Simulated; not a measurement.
# Sb2Se2Te, PBE: a self-consistent calculation at fixed positions

Program: an electronic-structure code (development build), plane waves with its own PAW datasets. The cell is a known structure type with other elements put in, then strained and with its atoms displaced. It was generated, and needn't be a real material.

## Input

Lengths are in Å, energies in eV and positions fractional. Keys for the starting density, mixing and convergence are left out.

```yaml
crystal:
  lattice:
    - [4.146153, -0.007428, -0.03755]
    - [-2.079509, 3.538289, -0.004407]
    - [-2.162406, 1.119753, 9.651609]
  atoms:
    - { symbol: Sb, position: [0.426413, 0.609617, 0.197093] }
    - { symbol: Sb, position: [0.568387, 0.388815, 0.80363] }
    - { symbol: Se, position: [0.188653, 0.776143, 0.637017] }
    - { symbol: Se, position: [0.813746, 0.237262, 0.376677] }
    - { symbol: Te, position: [0.990986, 0.992802, 0.004873] }
kpoints:
  mp_grid: { grid: [5, 5, 2], shift: [0.0, 0.0, 0.0] }
magnetization:
  spin_polarized: false
scf:
  occupations: { method: fermi_dirac }
  lower_state_search: "off"
hamiltonian:
  pseudopotentials: { kind: paw }
  xc: pbe
basis:
  ecutwfc: 420
```

## Result

- Free energy: -30887.6711 eV per cell, -6177.5342 eV per atom (its zero depends on the PAW datasets)
- Energy extrapolated to zero smearing: -30887.6647 eV per cell
- Valence electrons: 78
- k-points at the start of the run: 26
- Spin: not polarised

Electrons near each atom are the smooth valence density's integral over a sphere (radii in Å: Sb 1.40, Se 1.40, Te 1.40). The spheres may overlap, only waves up to 11 Å⁻¹ are summed, and the values aren't ionic charges.

| Atom | Electrons |
|---|---|
| Sb 1 | 12.91 |
| Sb 2 | 12.91 |
| Se 3 | 14.83 |
| Se 4 | 14.79 |
| Te 5 | 14.19 |

Long-wave Fourier components of the smooth valence density, as the integral over the cell of the density times exp(-iG·r), in electrons:

| h k l | d, Å | Re | Im |
|---|---|---|---|
| 0 0 1 | 9.639 | 3.28 | 0.40 |
| 0 0 2 | 4.819 | -7.51 | -0.50 |
| 1 -1 -1 | 3.559 | 1.92 | 0.68 |
| 1 0 0 | 3.534 | 1.86 | 0.24 |
| 0 1 0 | 3.514 | -1.72 | 0.29 |
| 1 0 -1 | 3.484 | -9.46 | 0.18 |
| 1 -1 0 | 3.470 | -1.92 | -0.50 |
| 0 1 1 | 3.423 | -1.68 | 1.77 |
| 1 -1 -2 | 3.221 | 5.71 | 1.96 |
| 0 0 3 | 3.213 | 11.6 | -3.08 |
| 0 1 -1 | 3.192 | 8.49 | 0.64 |
| 1 0 1 | 3.173 | 6.17 | -0.40 |
| 1 0 -2 | 3.068 | 46.6 | 3.04 |
| 1 -1 1 | 3.033 | 48.0 | -0.19 |

This state isn't known to be the ground state.
